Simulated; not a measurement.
# CoCeGe3, PBE: a self-consistent calculation at fixed positions

Program: an electronic-structure code (development build), plane waves with its own PAW datasets. The cell is strained, with displaced atoms. It was generated, and needn't be a real material.

## Input

Lengths are in Å, energies in eV and positions fractional. Keys for the starting density, mixing and convergence are left out.

```yaml
crystal:
  lattice:
    - [0.044467, 4.437409, 0.02655]
    - [4.375594, 0.044467, 0.003212]
    - [2.206376, 2.210726, -4.953361]
  atoms:
    - { symbol: Co, position: [0.989219, 0.992554, 0.984579] }
    - { symbol: Ce, position: [0.38679, 0.320014, 0.32279] }
    - { symbol: Ge, position: [0.737814, 0.748391, 0.503222] }
    - { symbol: Ge, position: [0.639553, 0.127659, 0.789091] }
    - { symbol: Ge, position: [0.071676, 0.561752, 0.872724] }
kpoints:
  mp_grid: { grid: [5, 5, 4], shift: [0.0, 0.5, 0.0] }
magnetization:
  spin_polarized: false
scf:
  occupations: { method: fermi_dirac }
  lower_state_search: "off"
hamiltonian:
  pseudopotentials: { kind: paw }
  xc: pbe
basis:
  ecutwfc: 420
```

## Result

- Free energy: -24588.7773 eV per cell, -4917.7555 eV per atom (its zero depends on the PAW datasets)
- Energy extrapolated to zero smearing: -24588.6677 eV per cell
- Valence electrons: 71
- k-points at the start of the run: 51
- Spin: not polarised

Electrons near each atom are the smooth valence density's integral over a sphere (radii in Å: Co 1.39, Ce 1.40, Ge 1.40). The spheres may overlap, only waves up to 11 Å⁻¹ are summed, and the values aren't ionic charges.

| Atom | Electrons |
|---|---|
| Co 1 | 17.05 |
| Ce 2 | 9.30 |
| Ge 3 | 12.99 |
| Ge 4 | 13.15 |
| Ge 5 | 13.14 |

Long-wave Fourier components of the smooth valence density, as its integral over the cell times exp(-iG·r), in electrons:

| h k l | d, Å | Re | Im |
|---|---|---|---|
| 0 0 1 | 4.968 | 10.7 | 14.6 |
| 1 0 0 | 4.069 | 11.2 | 11.4 |
| 1 0 1 | 4.033 | 13.6 | -3.20 |
| 0 1 0 | 4.006 | 8.81 | 1.92 |
| 0 1 1 | 4.002 | 9.31 | -2.70 |
| 1 1 1 | 3.147 | 8.16 | 6.32 |
| 1 -1 0 | 3.084 | 7.32 | 0.32 |
| 1 1 0 | 2.670 | -3.24 | 19.7 |
| 1 0 -1 | 2.669 | 24.2 | -12.0 |
| 1 1 2 | 2.647 | -11.4 | -13.2 |
| 0 1 -1 | 2.642 | 7.46 | -8.80 |
| 0 1 2 | 2.639 | 9.51 | 12.8 |
| 1 0 2 | 2.639 | 19.9 | 10.7 |
| 1 -1 -1 | 2.629 | -4.64 | 17.4 |

This state isn't known to be the ground state.
